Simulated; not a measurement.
# NiSn, PBE: a self-consistent calculation at fixed positions

Program: an electronic-structure code (development build), plane waves with its own PAW datasets. The cell is a crystal's, with a point defect. It was generated, and needn't be a real material.

## Input

Lengths are in Å, energies in eV and positions fractional. Keys for the starting density, mixing and convergence are left out.

```yaml
crystal:
  lattice:
    - [0.006662, 3.009287, 3.017519]
    - [3.000248, 0.010179, 3.014001]
    - [3.007282, 3.012804, 0.003146]
  atoms:
    - { symbol: Ni, position: [0.584099, 0.477365, 0.485876] }
    - { symbol: Sn, position: [0.266883, 0.319987, 0.19036] }
kpoints:
  mp_grid: { grid: [5, 5, 5], shift: [0.5, 0.0, 0.0] }
magnetization:
  spin_polarized: true
  magnetic_field: -137.53
scf:
  occupations: { method: gaussian, width: 0.0122 }
hamiltonian:
  pseudopotentials: { kind: paw }
  xc: pbe
basis:
  ecutwfc: 420
```

## Result

- Free energy: -11862.7929 eV per cell, -5931.3965 eV per atom (its zero depends on the PAW datasets)
- Energy extrapolated to zero smearing: -11862.7929 eV per cell
- Valence electrons: 32
- k-points at the start of the run: 63
- Spin: collinear, with every site's spin moment under 0.01 μB

Electrons near each atom are the smooth valence density's integral over a sphere (radii in Å: Ni 1.38, Sn 1.40). The spheres may overlap, only waves up to 11 Å⁻¹ are summed, and the values aren't ionic charges.

| Atom | Electrons |
|---|---|
| Ni 1 | 17.52 |
| Sn 2 | 12.23 |

Long-wave Fourier components of the smooth valence density, as the integral over the cell of the density times exp(-iG·r), in electrons:

| h k l | d, Å | Re | Im |
|---|---|---|---|
| 1 1 1 | 3.480 | -12.3 | 13.2 |
| 0 0 1 | 3.475 | -11.1 | -9.70 |
| 1 0 0 | 3.469 | -13.5 | -1.67 |
| 0 1 0 | 3.464 | -18.2 | -10.3 |
| 1 1 0 | 3.014 | 5.67 | -0.92 |
| 1 0 1 | 3.006 | 4.47 | -7.98 |
| 0 1 1 | 3.000 | 5.14 | 3.65 |
| 2 1 1 | 2.131 | 12.9 | -9.68 |
| 1 1 2 | 2.128 | 16.3 | -1.14 |
| 1 0 -1 | 2.127 | 14.0 | -8.97 |
| 1 2 1 | 2.126 | 15.6 | -5.00 |
| 0 1 -1 | 2.126 | 14.9 | -3.56 |
| 1 -1 0 | 2.119 | 14.0 | -4.99 |
| 2 2 1 | 1.818 | -10.5 | 2.67 |

This state isn't known to be the ground state.
